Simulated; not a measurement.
# BPd2Ge2, PBE: a self-consistent calculation at fixed positions

Program: an electronic-structure code (development build), plane waves with its own PAW datasets. The cell is a known structure type with other elements put in, then strained and with its atoms displaced. It was generated, and needn't be a real material.

## Input

Lengths are in Å, energies in eV and positions fractional. Keys for the starting density, mixing and convergence are left out.

```yaml
crystal:
  lattice:
    - [-0.091677, 3.940599, -0.030912]
    - [3.881759, -0.091677, -0.095622]
    - [2.006358, 1.960447, -4.570737]
  atoms:
    - { symbol: B, position: [0.98226, 0.981541, 0.045049] }
    - { symbol: Pd, position: [0.774354, 0.257394, 0.525359] }
    - { symbol: Pd, position: [0.226847, 0.763702, 0.479025] }
    - { symbol: Ge, position: [0.387415, 0.413153, 0.182485] }
    - { symbol: Ge, position: [0.585645, 0.582854, 0.762425] }
kpoints:
  mp_grid: { grid: [5, 5, 4], shift: [0.5, 0.0, 0.5] }
magnetization:
  spin_polarized: false
scf:
  occupations: { method: fermi_dirac }
  lower_state_search: "off"
hamiltonian:
  pseudopotentials: { kind: paw }
  xc: pbe
basis:
  ecutwfc: 420
```

## Result

- Free energy: -22684.6003 eV per cell, -4536.9201 eV per atom (its zero depends on the PAW datasets)
- Energy extrapolated to zero smearing: -22684.5767 eV per cell
- Valence electrons: 67
- k-points at the start of the run: 50
- Spin: not polarised

Electrons near each atom are the smooth valence density's integral over a sphere (radii in Å: B 1.15, Pd 1.40, Ge 1.40). The spheres may overlap, only waves up to 11 Å⁻¹ are summed, and the values aren't ionic charges.

| Atom | Electrons |
|---|---|
| B 1 | 2.16 |
| Pd 2 | 17.96 |
| Pd 3 | 17.83 |
| Ge 4 | 14.02 |
| Ge 5 | 14.49 |

Long-wave Fourier components of the smooth valence density, as its integral over the cell times exp(-iG·r), in electrons:

| h k l | d, Å | Re | Im |
|---|---|---|---|
| 0 0 1 | 4.503 | -21.3 | 0.87 |
| 1 0 1 | 3.631 | -21.9 | -4.29 |
| 0 1 1 | 3.626 | -9.83 | -3.31 |
| 1 0 0 | 3.584 | -11.6 | -1.27 |
| 0 1 0 | 3.497 | -16.0 | -0.09 |
| 1 -1 0 | 2.830 | -2.12 | -0.05 |
| 1 1 1 | 2.698 | -2.08 | 6.49 |
| 0 1 2 | 2.433 | 3.59 | 3.16 |
| 1 -1 -1 | 2.422 | 22.4 | 1.37 |
| 1 0 2 | 2.408 | 15.3 | 2.45 |
| 1 -1 1 | 2.371 | 23.7 | 2.08 |
| 1 0 -1 | 2.367 | 6.57 | -0.25 |
| 1 1 2 | 2.364 | 18.8 | -1.23 |
| 0 1 -1 | 2.318 | 2.10 | -0.28 |

This state isn't known to be the ground state.
